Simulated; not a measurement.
# PSn, PBE: a self-consistent calculation at fixed positions

Program: an electronic-structure code (development build), plane waves with its own PAW datasets. The cell is a known structure type with other elements put in, then strained and with its atoms displaced. It was generated, and needn't be a real material.

## Input

Lengths are in Å, energies in eV and positions fractional. Keys for the starting density, mixing and convergence are left out.

```yaml
crystal:
  lattice:
    - [0.005962, 3.750829, -0.004484]
    - [3.734589, 0.005962, -0.006711]
    - [1.87556, 1.881926, -2.940399]
  atoms:
    - { symbol: P, position: [0.424404, 0.402149, 0.091248] }
    - { symbol: Sn, position: [0.04858, 0.035755, 0.941552] }
kpoints:
  mp_grid: { grid: [6, 6, 6], shift: [0.0, 0.5, 0.5] }
magnetization:
  spin_polarized: false
scf:
  occupations: { method: fermi_dirac }
  lower_state_search: "off"
hamiltonian:
  pseudopotentials: { kind: paw }
  xc: pbe
basis:
  ecutwfc: 420
```

## Result

- Free energy: -6779.5826 eV per cell, -3389.7913 eV per atom (its zero depends on the PAW datasets)
- Energy extrapolated to zero smearing: -6779.5744 eV per cell
- Valence electrons: 19
- k-points at the start of the run: 108
- Spin: not polarised

Electrons near each atom are the smooth valence density's integral over a sphere (radii in Å: P 1.39, Sn 1.40). The spheres may overlap, only waves up to 11 Å⁻¹ are summed, and the values aren't ionic charges.

| Atom | Electrons |
|---|---|
| P 1 | 4.67 |
| Sn 2 | 12.38 |

Long-wave Fourier components of the smooth valence density, as its integral over the cell times exp(-iG·r), in electrons:

| h k l | d, Å | Re | Im |
|---|---|---|---|
| 1 0 1 | 3.164 | 6.47 | 0.72 |
| 1 0 0 | 3.157 | 6.32 | -3.45 |
| 0 1 1 | 3.156 | 6.38 | 1.12 |
| 0 1 0 | 3.146 | 6.64 | -3.00 |
| 0 0 1 | 2.935 | 8.91 | 1.90 |
| 1 1 1 | 2.651 | 8.30 | -0.50 |
| 1 -1 0 | 2.642 | 8.50 | -0.77 |
| 1 1 2 | 1.971 | 5.25 | 1.03 |
| 1 -1 -1 | 1.964 | 4.81 | -2.11 |
| 1 1 0 | 1.963 | 4.48 | -2.37 |
| 1 -1 1 | 1.963 | 5.06 | 1.28 |
| 2 0 1 | 1.875 | 4.72 | -1.11 |
| 0 2 1 | 1.867 | 4.79 | -0.33 |
| 1 0 2 | 1.736 | 3.87 | 1.66 |

This state isn't known to be the ground state.
